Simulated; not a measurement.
# Zn3Ag3F9, PBE: a self-consistent calculation at fixed positions

Program: an electronic-structure code (development build), plane waves with its own PAW datasets. The cell is a slab in vacuum. It was generated, and needn't be a real material.

## Input

Lengths are in Å, energies in eV and positions fractional. Keys for the starting density, mixing and convergence are left out.

```yaml
crystal:
  lattice:
    - [8.638098, 0.0, 0.0]
    - [-0.009944, 3.859104, 0.0]
    - [0.0, 0.0, 16.864658]
  atoms:
    - { symbol: Zn, position: [0.394061, 0.486567, 0.023311] }
    - { symbol: Zn, position: [0.991757, 0.504098, 0.128978] }
    - { symbol: Zn, position: [0.598593, 0.506065, 0.230114] }
    - { symbol: Ag, position: [0.70007, 0.979848, 0.07691] }
    - { symbol: Ag, position: [0.297644, 0.004253, 0.181487] }
    - { symbol: Ag, position: [0.896661, 0.004357, 0.280397] }
    - { symbol: F, position: [0.395584, 0.014253, 0.026543] }
    - { symbol: F, position: [0.997253, 0.013023, 0.126871] }
    - { symbol: F, position: [0.602877, 0.002224, 0.228096] }
    - { symbol: F, position: [0.898851, 0.504259, 0.025569] }
    - { symbol: F, position: [0.493724, 0.487461, 0.127979] }
    - { symbol: F, position: [0.100658, 0.473717, 0.228108] }
    - { symbol: F, position: [0.203637, 0.516499, 0.076368] }
    - { symbol: F, position: [0.799994, 0.508737, 0.180797] }
    - { symbol: F, position: [0.396391, 0.509139, 0.282271] }
kpoints:
  mp_grid: { grid: [2, 5, 1], shift: [0.0, 0.5, 0.0] }
magnetization:
  spin_polarized: false
scf:
  occupations: { method: fermi_dirac }
  lower_state_search: "off"
hamiltonian:
  pseudopotentials: { kind: paw }
  xc: pbe
basis:
  ecutwfc: 420
```

## Result

- Free energy: -40000.4578 eV per cell, -2666.6972 eV per atom (its zero depends on the PAW datasets)
- Energy extrapolated to zero smearing: -40000.4415 eV per cell
- Valence electrons: 156
- k-points at the start of the run: 6
- Spin: not polarised

Electrons near each atom are the smooth valence density's integral over a sphere (radii in Å: Zn 1.40, Ag 1.40, F 0.96). The spheres may overlap, only waves up to 11 Å⁻¹ are summed, and the values aren't ionic charges.

| Atom | Electrons |
|---|---|
| Zn 1 | 11.81 |
| Zn 2 | 12.38 |
| Zn 3 | 12.00 |
| Ag 4 | 17.69 |
| Ag 5 | 17.69 |
| Ag 6 | 17.67 |
| F 7 | 6.72 |
| F 8 | 6.74 |
| F 9 | 6.73 |
| F 10 | 6.65 |
| F 11 | 6.73 |
| F 12 | 6.66 |
| F 13 | 6.73 |
| F 14 | 6.75 |
| F 15 | 6.64 |

Long-wave Fourier components of the smooth valence density, as its integral over the cell times exp(-iG·r), in electrons:

| h k l | d, Å | Re | Im |
|---|---|---|---|
| 0 0 1 | 16.865 | 75.1 | -108 |
| 1 0 0 | 8.638 | -4.36 | 6.31 |
| 0 0 2 | 8.432 | -26.2 | -68.8 |
| 1 0 1 | 7.688 | -0.30 | -3.71 |
| 1 0 -1 | 7.688 | -14.7 | -0.34 |
| 1 0 2 | 6.034 | -8.84 | -4.37 |
| 1 0 -2 | 6.034 | -5.70 | -7.82 |
| 0 0 3 | 5.622 | -12.3 | -1.92 |
| 1 0 3 | 4.712 | -6.77 | 2.47 |
| 1 0 -3 | 4.712 | -3.90 | 6.46 |
| 2 0 0 | 4.319 | 5.21 | 22.8 |
| 0 0 4 | 4.216 | 19.5 | -14.1 |
| 2 0 1 | 4.184 | 7.19 | 4.62 |
| 2 0 -1 | 4.184 | -11.4 | 14.7 |

This state isn't known to be the ground state.
